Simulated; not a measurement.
# Te2Ho2ScCu2Ga, r2SCAN: a self-consistent calculation at fixed positions

Program: an electronic-structure code (development build), plane waves with its own PAW datasets. The cell is a stack of two films. It was generated, and needn't be a real material.

## Input

Lengths are in Å, energies in eV and positions fractional. Keys for the starting density, mixing and convergence are left out.

```yaml
crystal:
  lattice:
    - [4.404923, 0.030025, -0.033859]
    - [2.228464, 3.769611, 0.013215]
    - [-0.087961, 0.090427, 11.596953]
  atoms:
    - { symbol: Te, position: [0.570412, 0.705906, 0.219104] }
    - { symbol: Te, position: [0.999642, 0.021719, 0.544076] }
    - { symbol: Ho, position: [0.901816, 0.078703, 0.097694], spin: 4.0 }
    - { symbol: Ho, position: [0.217494, 0.408332, 0.381391], spin: 4.0 }
    - { symbol: Sc, position: [0.136407, 0.481097, 0.667819] }
    - { symbol: Cu, position: [0.113599, 0.536689, 0.888924], spin: 1.0 }
    - { symbol: Cu, position: [0.439538, 0.872284, 0.753157], spin: 1.0 }
    - { symbol: Ga, position: [0.771187, 0.109355, 0.82206] }
kpoints:
  mp_grid: { grid: [5, 5, 2], shift: [0.5, 0.0, 0.5] }
magnetization:
  spin_polarized: true
scf:
  occupations: { method: fermi_dirac }
hamiltonian:
  pseudopotentials: { kind: paw }
  xc: r2scan
basis:
  ecutwfc: 500
```

## Result

- Free energy: -55851.2615 eV per cell, -6981.4077 eV per atom (its zero depends on the PAW datasets)
- Energy extrapolated to zero smearing: -55851.1256 eV per cell
- Valence electrons: 136
- k-points at the start of the run: 25
- Spin: collinear
- Total spin moment of the cell: about 7.4 μB

Electrons near each atom are the smooth valence density's integral over a sphere (radii in Å: Te 1.40, Ho 1.40, Sc 1.40, Cu 1.40, Ga 1.40). The spheres may overlap, only waves up to 11 Å⁻¹ are summed, and the values aren't ionic charges. The spin moments are the program's own, from other spheres that don't overlap.

| Atom | Electrons | Spin moment, μB |
|---|---|---|
| Te 1 | 14.41 | -0.02 |
| Te 2 | 14.37 | -0.01 |
| Ho 3 | 18.90 | 3.53 |
| Ho 4 | 18.90 | 3.48 |
| Sc 5 | 9.75 | 0.03 |
| Cu 6 | 18.48 | 0.00 |
| Cu 7 | 18.62 | 0.00 |
| Ga 8 | 12.20 | 0.00 |

Long-wave Fourier components of the smooth valence density, as its integral over the cell times exp(-iG·r), in electrons:

| h k l | d, Å | Re | Im |
|---|---|---|---|
| 0 0 1 | 11.595 | 4.88 | 14.9 |
| 0 0 2 | 5.797 | -19.9 | 8.02 |
| 0 0 3 | 3.865 | -19.9 | -13.9 |
| 1 1 0 | 3.822 | 0.24 | 10.5 |
| 1 0 0 | 3.776 | 20.3 | -13.3 |
| 0 1 0 | 3.754 | 4.64 | 1.35 |
| 1 1 -1 | 3.636 | 13.9 | 9.77 |
| 1 1 1 | 3.624 | 2.11 | -3.79 |
| 1 0 -1 | 3.613 | -5.45 | 16.2 |
| 0 1 1 | 3.588 | -1.61 | 12.8 |
| 1 0 1 | 3.568 | 10.3 | 19.6 |
| 0 1 -1 | 3.555 | 10.8 | -4.27 |
| 1 1 -2 | 3.199 | 41.7 | 45.9 |
| 1 0 -2 | 3.195 | 12.5 | 0.25 |

This state isn't known to be the ground state. An open f shell has many self-consistent states, and a run often ends in a higher one.
